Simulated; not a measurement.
# Sb2Rb2Mn2, a composed functional: a self-consistent calculation at fixed positions

Program: an electronic-structure code (development build), plane waves with its own PAW datasets. The cell is strained, with displaced atoms. It was generated, and needn't be a real material.

## Input

Lengths are in Å, energies in eV and positions fractional. Keys for the starting density, mixing and convergence are left out.

```yaml
crystal:
  lattice:
    - [4.678063, 0.090759, -0.075636]
    - [0.090759, 4.769399, -0.020897]
    - [-0.135269, -0.037373, 8.614387]
  atoms:
    - { symbol: Sb, position: [0.993037, 0.442859, 0.159708] }
    - { symbol: Sb, position: [0.457412, 0.036529, 0.823019] }
    - { symbol: Rb, position: [0.993582, 0.533464, 0.655043] }
    - { symbol: Rb, position: [0.474974, 0.937163, 0.314424] }
    - { symbol: Mn, position: [0.918955, 0.034581, 0.957546], spin: 4.5 }
    - { symbol: Mn, position: [0.536392, 0.534795, 0.965098], spin: -4.5 }
kpoints:
  mp_grid: { grid: [2, 2, 1], shift: [0, 0, 0] }
magnetization:
  spin_polarized: true
scf:
  occupations: { method: methfessel_paxton, width: 0.0298 }
hamiltonian:
  pseudopotentials: { kind: paw }
  xc: { exchange: pbesol, correlation: pbesol, exx: { coeff: 0.238 } }
basis:
  ecutwfc: 420
```

## Result

The hybrid ran on the mesh above. Its free energy and density were then corrected to a 4×4×2 mesh, by adding the change that a PBEsol run showed between the two meshes.

- Free energy: -27083.6910 eV per cell, -4513.9485 eV per atom (its zero depends on the PAW datasets)
- Valence electrons: 78
- k-points at the start of the run: 4
- Spin: collinear
- Total spin moment of the cell: about 0.0 μB

Electrons near each atom are the smooth valence density's integral over a sphere (radii in Å: Sb 1.40, Rb 1.40, Mn 1.40). The spheres may overlap, only waves up to 11 Å⁻¹ are summed, and the values aren't ionic charges. The spin moments are the program's own, from other spheres that don't overlap.

| Atom | Electrons | Spin moment, μB |
|---|---|---|
| Sb 1 | 13.25 | 0.01 |
| Sb 2 | 13.43 | 0.01 |
| Rb 3 | 7.48 | 0.00 |
| Rb 4 | 7.47 | 0.00 |
| Mn 5 | 14.15 | 4.06 |
| Mn 6 | 14.00 | -4.28 |

Long-wave Fourier components of the smooth valence density, as the integral over the cell of the density times exp(-iG·r), in electrons:

| h k l | d, Å | Re | Im |
|---|---|---|---|
| 0 0 1 | 8.611 | 33.7 | 6.78 |
| 0 1 0 | 4.767 | 0.13 | -3.22 |
| 1 0 0 | 4.674 | -0.78 | 5.66 |
| 0 0 2 | 4.305 | 3.33 | 8.83 |
| 0 1 -1 | 4.184 | 0.00 | -14.6 |
| 1 0 -1 | 4.163 | -0.96 | 16.6 |
| 0 1 1 | 4.157 | 0.23 | 5.02 |
| 1 0 1 | 4.054 | -1.12 | -1.46 |
| 1 1 0 | 3.403 | -7.33 | -7.56 |
| 1 -1 0 | 3.275 | -7.65 | 5.42 |
| 1 0 -2 | 3.218 | 2.28 | 31.4 |
| 0 1 -2 | 3.208 | -2.07 | -22.0 |
| 1 1 -1 | 3.196 | 20.0 | -6.66 |
| 0 1 2 | 3.183 | -5.03 | 24.3 |

This state isn't known to be the ground state. The atoms' spin moments are those before the correction to the finer mesh.
